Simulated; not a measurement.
# Bi2F6Al2, r2SCAN: a self-consistent calculation at fixed positions

Program: an electronic-structure code (development build), plane waves with its own PAW datasets. The cell is a known structure type with other elements put in, at an estimated volume. It was generated, and needn't be a real material.

## Input

Lengths are in Å, energies in eV and positions fractional. Keys for the starting density, mixing and convergence are left out.

```yaml
crystal:
  lattice:
    - [2.817549, 4.880133, 0.0]
    - [-2.817549, 4.880133, 0.0]
    - [0.0, -3.253422, 4.680085]
  atoms:
    - { symbol: Bi, position: [0.0, 0.0, 0.0] }
    - { symbol: Bi, position: [0.5, 0.5, 0.5] }
    - { symbol: F, position: [0.4907, 0.4354, 0.8743] }
    - { symbol: F, position: [0.9482, 0.4907, 0.8743] }
    - { symbol: F, position: [0.4354, 0.9482, 0.8743] }
    - { symbol: F, position: [0.4482, 0.9354, 0.3743] }
    - { symbol: F, position: [0.9354, 0.9907, 0.3743] }
    - { symbol: F, position: [0.9907, 0.4482, 0.3743] }
    - { symbol: Al, position: [0.2222, 0.2222, 0.6666] }
    - { symbol: Al, position: [0.7222, 0.7222, 0.1666] }
kpoints:
  mp_grid: { grid: [4, 4, 4], shift: [0.0, 0.0, 0.0] }
magnetization:
  spin_polarized: false
scf:
  occupations: { method: fermi_dirac }
  lower_state_search: "off"
hamiltonian:
  pseudopotentials: { kind: paw }
  xc: r2scan
basis:
  ecutwfc: 500
```

## Result

- Free energy: -30758.9770 eV per cell, -3075.8977 eV per atom (its zero depends on the PAW datasets)
- Energy extrapolated to zero smearing: -30758.9299 eV per cell
- Valence electrons: 78
- k-points at the start of the run: 13
- Spin: not polarised

Electrons near each atom are the smooth valence density's integral over a sphere (radii in Å: Bi 1.40, F 0.96, Al 1.40). The spheres may overlap, only waves up to 11 Å⁻¹ are summed, and the values aren't ionic charges.

| Atom | Electrons |
|---|---|
| Bi 1 | 12.86 |
| Bi 2 | 12.86 |
| F 3 | 6.79 |
| F 4 | 6.79 |
| F 5 | 6.79 |
| F 6 | 6.79 |
| F 7 | 6.79 |
| F 8 | 6.79 |
| Al 9 | 2.53 |
| Al 10 | 2.53 |

Long-wave Fourier components of the smooth valence density, as its integral over the cell times exp(-iG·r), in electrons:

| h k l | d, Å | Re | Im |
|---|---|---|---|
| 0 1 -1 | 4.007 | 9.15 | 7.70 |
| 1 0 -1 | 4.007 | 9.15 | 7.70 |
| 1 1 0 | 4.007 | 9.15 | -7.70 |
| 0 1 1 | 2.849 | 9.08 | -7.92 |
| 1 0 1 | 2.849 | 9.08 | -7.92 |
| 1 1 -2 | 2.849 | 9.08 | 7.92 |
| 1 2 -1 | 2.817 | 4.34 | 0.00 |
| 1 -1 0 | 2.817 | 4.34 | 0.00 |
| 2 1 -1 | 2.817 | 4.34 | 0.00 |
| 1 2 0 | 2.414 | 4.60 | -4.55 |
| 1 -1 1 | 2.414 | 4.60 | -4.55 |
| 1 -1 -1 | 2.414 | -4.60 | -4.55 |
| 2 1 0 | 2.414 | -4.60 | 4.55 |
| 1 2 -2 | 2.414 | -4.60 | -4.55 |

This state isn't known to be the ground state.
